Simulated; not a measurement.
# Au4Eu2GeSi3, PBE: a self-consistent calculation at fixed positions

Program: an electronic-structure code (development build), plane waves with its own PAW datasets. The cell is a crystal's, with a point defect. It was generated, and needn't be a real material.

## Input

Lengths are in Å, energies in eV and positions fractional. Keys for the starting density, mixing and convergence are left out.

```yaml
crystal:
  lattice:
    - [-2.175875, 2.177438, 5.049377]
    - [4.350776, -0.001721, 0.000321]
    - [2.172433, 6.511618, -5.04195]
  atoms:
    - { symbol: Au, position: [0.113936, 0.259737, 0.639038] }
    - { symbol: Au, position: [0.644814, 0.219286, 0.121252] }
    - { symbol: Au, position: [0.379938, 0.738661, 0.863529] }
    - { symbol: Au, position: [0.865737, 0.74376, 0.370115] }
    - { symbol: Eu, position: [0.013503, 0.990929, 0.995925] }
    - { symbol: Eu, position: [0.509192, 0.009805, 0.494911] }
    - { symbol: Ge, position: [0.064145, 0.395757, 0.293218] }
    - { symbol: Si, position: [0.596732, 0.386017, 0.787066] }
    - { symbol: Si, position: [0.375875, 0.568073, 0.198027] }
    - { symbol: Si, position: [0.899257, 0.575214, 0.690593] }
kpoints:
  mp_grid: { grid: [4, 5, 3], shift: [0.0, 0.0, 0.0] }
magnetization:
  spin_polarized: false
scf:
  occupations: { method: fermi_dirac }
  lower_state_search: "off"
hamiltonian:
  pseudopotentials: { kind: paw }
  xc: pbe
basis:
  ecutwfc: 420
```

## Result

- Free energy: -76323.3281 eV per cell, -7632.3328 eV per atom (its zero depends on the PAW datasets)
- Energy extrapolated to zero smearing: -76322.4601 eV per cell
- Valence electrons: 136
- k-points at the start of the run: 31
- Spin: not polarised

Electrons near each atom are the smooth valence density's integral over a sphere (radii in Å: Au 1.40, Eu 1.40, Ge 1.40, Si 1.40). The spheres may overlap, only waves up to 11 Å⁻¹ are summed, and the values aren't ionic charges.

| Atom | Electrons |
|---|---|
| Au 1 | 17.99 |
| Au 2 | 17.95 |
| Au 3 | 17.92 |
| Au 4 | 17.99 |
| Eu 5 | 14.75 |
| Eu 6 | 14.74 |
| Ge 7 | 13.52 |
| Si 8 | 3.70 |
| Si 9 | 3.64 |
| Si 10 | 3.85 |

Long-wave Fourier components of the smooth valence density, as its integral over the cell times exp(-iG·r), in electrons:

| h k l | d, Å | Re | Im |
|---|---|---|---|
| 0 0 1 | 7.976 | -1.98 | -7.69 |
| 1 0 0 | 5.325 | 10.5 | -0.73 |
| 1 0 -1 | 5.048 | -31.7 | 7.84 |
| 0 1 0 | 3.996 | 10.2 | -6.18 |
| 1 -1 -1 | 3.995 | 12.1 | -7.39 |
| 1 0 1 | 3.993 | 15.5 | -9.12 |
| 0 0 2 | 3.988 | 4.66 | 5.51 |
| 1 -1 0 | 3.822 | -7.92 | 12.0 |
| 0 1 1 | 3.820 | -0.20 | 5.55 |
| 1 0 -2 | 3.660 | -11.3 | 3.83 |
| 0 1 -1 | 3.368 | 8.45 | -2.78 |
| 1 -1 -2 | 3.366 | 3.39 | -13.6 |
| 1 -1 1 | 3.075 | -14.8 | 4.16 |
| 0 1 2 | 3.073 | -14.2 | -0.73 |

This state isn't known to be the ground state.
